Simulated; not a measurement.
# RhTm, r2SCAN: a self-consistent calculation at fixed positions

Program: an electronic-structure code (development build), plane waves with its own PAW datasets. The cell is a known structure type with other elements put in, at an estimated volume. It was generated, and needn't be a real material.

## Input

Lengths are in Å, energies in eV and positions fractional. Keys for the starting density, mixing and convergence are left out.

```yaml
crystal:
  lattice:
    - [3.293991, 0.0, 0.0]
    - [0.0, 3.293991, 0.0]
    - [0.0, 0.0, 3.293991]
  atoms:
    - { symbol: Rh, position: [0.0, 0.0, 0.0] }
    - { symbol: Tm, position: [0.5, 0.5, 0.5] }
kpoints:
  mp_grid: { grid: [6, 6, 6], shift: [0.0, 0.0, 0.0] }
magnetization:
  spin_polarized: false
scf:
  occupations: { method: tetrahedron }
hamiltonian:
  pseudopotentials: { kind: paw }
  xc: r2scan
basis:
  ecutwfc: 500
```

## Result

- Free energy: -19338.3970 eV per cell, -9669.1985 eV per atom (its zero depends on the PAW datasets)
- Valence electrons: 40
- k-points at the start of the run: 112 (the crystal's symmetry wasn't imposed)
- Spin: not polarised

Electrons near each atom are the smooth valence density's integral over a sphere (radii in Å: Rh 1.40, Tm 1.40). The spheres may overlap, only waves up to 11 Å⁻¹ are summed, and the values aren't ionic charges.

| Atom | Electrons |
|---|---|
| Rh 1 | 16.31 |
| Tm 2 | 21.12 |

Long-wave Fourier components of the smooth valence density, as its integral over the cell times exp(-iG·r), in electrons:

| h k l | d, Å | Re | Im |
|---|---|---|---|
| 0 0 1 | 3.294 | -5.01 | 0.00 |
| 0 1 0 | 3.294 | -5.01 | 0.00 |
| 1 0 0 | 3.294 | -5.01 | 0.00 |
| 0 1 1 | 2.329 | 21.5 | 0.00 |
| 0 1 -1 | 2.329 | 21.5 | 0.00 |
| 1 0 1 | 2.329 | 21.5 | 0.00 |
| 1 0 -1 | 2.329 | 21.5 | 0.00 |
| 1 1 0 | 2.329 | 21.5 | 0.00 |
| 1 -1 0 | 2.329 | 21.5 | 0.00 |
| 1 1 1 | 1.902 | -4.94 | 0.00 |
| 1 1 -1 | 1.902 | -4.94 | 0.00 |
| 1 -1 1 | 1.902 | -4.94 | 0.00 |
| 1 -1 -1 | 1.902 | -4.94 | 0.00 |
| 0 0 2 | 1.647 | 13.9 | 0.00 |

This state isn't known to be the ground state.
